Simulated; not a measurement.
# RuHg2, r2SCAN: a self-consistent calculation at fixed positions

Program: an electronic-structure code (development build), plane waves with its own PAW datasets. The cell is a known structure type with other elements put in, then strained and with its atoms displaced. It was generated, and needn't be a real material.

## Input

Lengths are in Å, energies in eV and positions fractional. Keys for the starting density, mixing and convergence are left out.

```yaml
crystal:
  lattice:
    - [4.688064, 0.026986, -0.087905]
    - [0.026986, 4.474322, -0.014124]
    - [-0.057908, -0.009305, 3.080044]
  atoms:
    - { symbol: Ru, position: [0.017369, 0.978425, 0.995691] }
    - { symbol: Hg, position: [0.994971, 0.506117, 0.487791] }
    - { symbol: Hg, position: [0.507038, 0.00682, 0.516274] }
kpoints:
  mp_grid: { grid: [4, 4, 6], shift: [0.5, 0.5, 0.0] }
magnetization:
  spin_polarized: false
scf:
  occupations: { method: fermi_dirac }
  lower_state_search: "off"
hamiltonian:
  pseudopotentials: { kind: paw }
  xc: r2scan
basis:
  ecutwfc: 500
```

## Result

- Free energy: -33545.1983 eV per cell, -11181.7328 eV per atom (its zero depends on the PAW datasets)
- Energy extrapolated to zero smearing: -33545.1786 eV per cell
- Valence electrons: 56
- k-points at the start of the run: 48
- Spin: not polarised

Electrons near each atom are the smooth valence density's integral over a sphere (radii in Å: Ru 1.40, Hg 1.40). The spheres may overlap, only waves up to 11 Å⁻¹ are summed, and the values aren't ionic charges.

| Atom | Electrons |
|---|---|
| Ru 1 | 15.08 |
| Hg 2 | 18.74 |
| Hg 3 | 18.65 |

Long-wave Fourier components of the smooth valence density, as its integral over the cell times exp(-iG·r), in electrons:

| h k l | d, Å | Re | Im |
|---|---|---|---|
| 1 0 0 | 4.685 | 12.8 | -0.17 |
| 0 1 0 | 4.474 | 12.5 | 1.64 |
| 1 1 0 | 3.255 | -16.2 | 1.53 |
| 1 -1 0 | 3.217 | -16.4 | -3.40 |
| 0 0 1 | 3.078 | -15.5 | 0.60 |
| 1 0 -1 | 2.618 | 8.29 | 0.00 |
| 0 1 -1 | 2.543 | 7.97 | -0.99 |
| 1 0 1 | 2.530 | 7.95 | -3.35 |
| 0 1 1 | 2.529 | 8.01 | 3.25 |
| 2 0 0 | 2.343 | 26.5 | -1.81 |
| 1 1 -1 | 2.271 | 25.7 | -0.64 |
| 1 -1 -1 | 2.248 | 25.0 | -0.99 |
| 0 2 0 | 2.237 | 24.8 | 0.33 |
| 1 1 1 | 2.203 | 24.4 | -0.70 |

This state isn't known to be the ground state.
